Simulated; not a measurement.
# Sr4Pb2CdS9, r2SCAN: a self-consistent calculation at fixed positions

Program: an electronic-structure code (development build), plane waves with its own PAW datasets. The cell is a known structure type with other elements put in, at an estimated volume, with no exact symmetry. It was generated, and needn't be a real material.

## Input

Lengths are in Å, energies in eV and positions fractional. Keys for the starting density, mixing and convergence are left out.

```yaml
crystal:
  lattice:
    - [-0.00702808, 4.09123429, -0.00608959]
    - [6.73752022, -2.05714343, 0.02465054]
    - [2.60964594, 0.01811251, -15.26889098]
  atoms:
    - { symbol: Sr, position: [0.76348, 0.498009, 0.875661] }
    - { symbol: Sr, position: [0.253497, 0.504196, 0.122583] }
    - { symbol: Sr, position: [0.34256, 0.694899, 0.562831] }
    - { symbol: Sr, position: [0.665344, 0.313704, 0.433264] }
    - { symbol: Pb, position: [0.049067, 0.099721, 0.684303] }
    - { symbol: Pb, position: [0.955742, 0.913149, 0.312678] }
    - { symbol: Cd, position: [0.993923, 0.999988, 0.998657] }
    - { symbol: S, position: [0.646522, 0.279224, 0.037528] }
    - { symbol: S, position: [0.365981, 0.722351, 0.960415] }
    - { symbol: S, position: [0.110777, 0.23041, 0.84415] }
    - { symbol: S, position: [0.904579, 0.773842, 0.157004] }
    - { symbol: S, position: [0.997764, 0.993736, 0.498904] }
    - { symbol: S, position: [0.707059, 0.412137, 0.611245] }
    - { symbol: S, position: [0.296799, 0.579412, 0.385244] }
    - { symbol: S, position: [0.417393, 0.825229, 0.725443] }
    - { symbol: S, position: [0.604882, 0.181299, 0.27079] }
kpoints:
  mp_grid: { grid: [5, 3, 2], shift: [0.0, 0.0, 0.5] }
magnetization:
  spin_polarized: false
scf:
  occupations: { method: gaussian, width: 0.015 }
  lower_state_search: "off"
hamiltonian:
  pseudopotentials: { kind: paw }
  xc: r2scan
basis:
  ecutwfc: 500
```

## Result

- Free energy: -54501.1572 eV per cell, -3406.3223 eV per atom (its zero depends on the PAW datasets)
- Energy extrapolated to zero smearing: -54501.1563 eV per cell
- Valence electrons: 142
- k-points at the start of the run: 15
- Spin: not polarised

Electrons near each atom are the smooth valence density's integral over a sphere (radii in Å: Sr 1.40, Pb 1.40, Cd 1.40, S 1.32). The spheres may overlap, only waves up to 11 Å⁻¹ are summed, and the values aren't ionic charges.

| Atom | Electrons |
|---|---|
| Sr 1 | 8.10 |
| Sr 2 | 8.09 |
| Sr 3 | 8.12 |
| Sr 4 | 8.14 |
| Pb 5 | 11.80 |
| Pb 6 | 11.81 |
| Cd 7 | 18.51 |
| S 8 | 5.27 |
| S 9 | 5.27 |
| S 10 | 5.28 |
| S 11 | 5.27 |
| S 12 | 5.31 |
| S 13 | 5.32 |
| S 14 | 5.33 |
| S 15 | 5.23 |
| S 16 | 5.24 |

Long-wave Fourier components of the smooth valence density, as its integral over the cell times exp(-iG·r), in electrons:

| h k l | d, Å | Re | Im |
|---|---|---|---|
| 0 0 1 | 15.277 | 6.53 | -0.19 |
| 0 0 2 | 7.639 | 15.7 | 0.32 |
| 0 1 0 | 6.641 | 16.0 | -0.65 |
| 0 1 1 | 6.496 | 10.9 | 0.12 |
| 0 1 -1 | 5.753 | -2.03 | 0.18 |
| 0 1 2 | 5.481 | 1.62 | 0.45 |
| 0 0 3 | 5.092 | 24.2 | 1.07 |
| 0 1 -2 | 4.646 | -4.51 | 1.01 |
| 0 1 3 | 4.408 | 24.7 | 0.02 |
| 1 -1 0 | 3.914 | 21.0 | 1.35 |
| 1 0 0 | 3.906 | 23.6 | 0.88 |
| 1 -1 -1 | 3.834 | 16.3 | 0.68 |
| 1 0 1 | 3.832 | 16.9 | 0.37 |
| 0 0 4 | 3.819 | 3.66 | 0.47 |

This state isn't known to be the ground state.
